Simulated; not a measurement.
# C5AsSH9, r2SCAN: a self-consistent calculation at fixed positions

Program: an electronic-structure code (development build), plane waves with its own PAW datasets. The system is an isolated atom, molecule or cluster in a periodic box.

## Input

Lengths are in Å, energies in eV and positions fractional. Keys for the starting density, mixing and convergence are left out.

```yaml
crystal:
  lattice:
    - [9.873193, 0.0, 0.0]
    - [0.0, 12.350129, 0.0]
    - [0.0, 0.0, 14.200563]
  atoms:
    - { symbol: C, position: [0.533811873, 0.36767514, 0.333671727] }
    - { symbol: As, position: [0.47861153, 0.301350527, 0.262082433] }
    - { symbol: S, position: [0.614091624, 0.447209493, 0.434354136] }
    - { symbol: C, position: [0.45449136, 0.505625353, 0.466969424] }
    - { symbol: C, position: [0.484583111, 0.624617664, 0.499557596] }
    - { symbol: C, position: [0.550503738, 0.630954562, 0.597579874] }
    - { symbol: C, position: [0.439650353, 0.614349692, 0.673924348] }
    - { symbol: H, position: [0.404641997, 0.46979354, 0.527369124] }
    - { symbol: H, position: [0.388835259, 0.515563683, 0.407464763] }
    - { symbol: H, position: [0.387229975, 0.670215243, 0.501183138] }
    - { symbol: H, position: [0.548175017, 0.660555506, 0.44684453] }
    - { symbol: H, position: [0.605963478, 0.698649473, 0.606585944] }
    - { symbol: H, position: [0.62304818, 0.566715394, 0.605850147] }
    - { symbol: H, position: [0.491136521, 0.588016326, 0.737917567] }
    - { symbol: H, position: [0.37695182, 0.555343238, 0.643333072] }
    - { symbol: H, position: [0.392235982, 0.693684889, 0.679969258] }
kpoints:
  mp_grid: { grid: [1, 1, 1], shift: [0.0, 0.0, 0.0] }
magnetization:
  spin_polarized: false
scf:
  occupations: { method: fixed }
  lower_state_search: "off"
hamiltonian:
  pseudopotentials: { kind: paw }
  xc: r2scan
basis:
  ecutwfc: 500
```

## Result

- Free energy: -7167.9677 eV per cell, -447.9980 eV per atom (its zero depends on the PAW datasets)
- Valence electrons: 50
- k-points at the start of the run: 1
- Spin: not polarised

Electrons near each atom are the smooth valence density's integral over a sphere (radii in Å: C 1.06, As 1.40, S 1.32, H 0.66). The spheres may overlap, only waves up to 11 Å⁻¹ are summed, and the values aren't ionic charges.

| Atom | Electrons |
|---|---|
| C 1 | 4.75 |
| As 2 | 15.10 |
| S 3 | 5.54 |
| C 4 | 4.54 |
| C 5 | 4.61 |
| C 6 | 4.74 |
| C 7 | 4.65 |
| H 8 | 0.89 |
| H 9 | 0.90 |
| H 10 | 0.86 |
| H 11 | 0.91 |
| H 12 | 1.00 |
| H 13 | 0.91 |
| H 14 | 0.88 |
| H 15 | 0.94 |
| H 16 | 0.88 |

Long-wave Fourier components of the smooth valence density, as its integral over the cell times exp(-iG·r), in electrons:

| h k l | d, Å | Re | Im |
|---|---|---|---|
| 0 0 1 | 14.201 | -27.4 | -12.3 |
| 0 1 0 | 12.350 | -31.0 | -5.69 |
| 1 0 0 | 9.873 | -43.7 | -0.61 |
| 0 1 1 | 9.319 | -1.95 | -1.61 |
| 0 1 -1 | 9.319 | 42.9 | -8.80 |
| 1 0 1 | 8.106 | 23.8 | 10.4 |
| 1 0 -1 | 8.106 | 22.3 | -13.3 |
| 1 1 0 | 7.712 | 27.0 | 5.50 |
| 1 -1 0 | 7.712 | 25.9 | -6.31 |
| 0 0 2 | 7.100 | -4.27 | 1.71 |
| 1 1 1 | 6.777 | 0.78 | 3.77 |
| 1 1 -1 | 6.777 | -37.2 | 7.76 |
| 1 -1 1 | 6.777 | -37.8 | -8.32 |
| 1 -1 -1 | 6.777 | 6.07 | 1.13 |

This state isn't known to be the ground state.
